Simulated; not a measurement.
# Na2P2F10, r2SCAN: a self-consistent calculation at fixed positions

Program: an electronic-structure code (development build), plane waves with its own PAW datasets. The cell is a known structure type with other elements put in, then strained and with its atoms displaced. It was generated, and needn't be a real material.

## Input

Lengths are in Å, energies in eV and positions fractional. Keys for the starting density, mixing and convergence are left out.

```yaml
crystal:
  lattice:
    - [3.9539, 3.867683, -0.223708]
    - [4.005145, -3.920288, -0.123088]
    - [4.019686, 0.064891, -7.420627]
  atoms:
    - { symbol: Na, position: [0.760987, 0.260997, 0.489151] }
    - { symbol: Na, position: [0.210096, 0.792188, 0.985377] }
    - { symbol: P, position: [0.856753, 0.626167, 0.76191] }
    - { symbol: P, position: [0.599319, 0.893101, 0.289688] }
    - { symbol: F, position: [0.021821, 0.40098, 0.268837] }
    - { symbol: F, position: [0.446318, 0.108234, 0.744895] }
    - { symbol: F, position: [0.888328, 0.824715, 0.582575] }
    - { symbol: F, position: [0.883996, 0.922404, 0.111344] }
    - { symbol: F, position: [0.085892, 0.551852, 0.848688] }
    - { symbol: F, position: [0.568886, 0.081255, 0.351164] }
    - { symbol: F, position: [0.781809, 0.371664, 0.754128] }
    - { symbol: F, position: [0.349171, 0.822302, 0.215482] }
    - { symbol: F, position: [0.520682, 0.499357, 0.976341] }
    - { symbol: F, position: [0.547058, 0.526759, 0.47228] }
kpoints:
  mp_grid: { grid: [4, 4, 3], shift: [0.5, 0.0, 0.5] }
magnetization:
  spin_polarized: false
scf:
  occupations: { method: fermi_dirac }
  lower_state_search: "off"
hamiltonian:
  pseudopotentials: { kind: paw }
  xc: r2scan
basis:
  ecutwfc: 500
```

## Result

- Free energy: -12589.2136 eV per cell, -899.2295 eV per atom (its zero depends on the PAW datasets)
- Energy extrapolated to zero smearing: -12589.0990 eV per cell
- Valence electrons: 98
- k-points at the start of the run: 24
- Spin: not polarised

Electrons near each atom are the smooth valence density's integral over a sphere (radii in Å: Na 1.40, P 1.39, F 0.96). The spheres may overlap, only waves up to 11 Å⁻¹ are summed, and the values aren't ionic charges.

| Atom | Electrons |
|---|---|
| Na 1 | 9.46 |
| Na 2 | 8.56 |
| P 3 | 8.57 |
| P 4 | 8.40 |
| F 5 | 6.74 |
| F 6 | 6.70 |
| F 7 | 6.89 |
| F 8 | 6.77 |
| F 9 | 6.74 |
| F 10 | 7.03 |
| F 11 | 6.86 |
| F 12 | 6.66 |
| F 13 | 6.64 |
| F 14 | 6.65 |

Long-wave Fourier components of the smooth valence density, as its integral over the cell times exp(-iG·r), in electrons:

| h k l | d, Å | Re | Im |
|---|---|---|---|
| 0 0 1 | 7.237 | -0.65 | -0.61 |
| 1 0 1 | 5.256 | 2.78 | -16.3 |
| 0 1 1 | 5.254 | 1.97 | 3.84 |
| 0 1 0 | 5.198 | -5.22 | 5.63 |
| 1 0 0 | 5.074 | -3.61 | 12.7 |
| 1 1 1 | 3.978 | 0.32 | -1.21 |
| 1 -1 0 | 3.893 | -21.0 | -8.48 |
| 1 0 2 | 3.733 | 0.04 | -4.80 |
| 0 1 2 | 3.685 | 4.02 | -5.56 |
| 0 1 -1 | 3.628 | -5.83 | 24.7 |
| 0 0 2 | 3.618 | -1.48 | 6.69 |
| 1 1 2 | 3.561 | 37.1 | 2.10 |
| 1 0 -1 | 3.543 | 9.16 | -22.5 |
| 1 -1 1 | 3.466 | 18.1 | 1.04 |

This state isn't known to be the ground state.
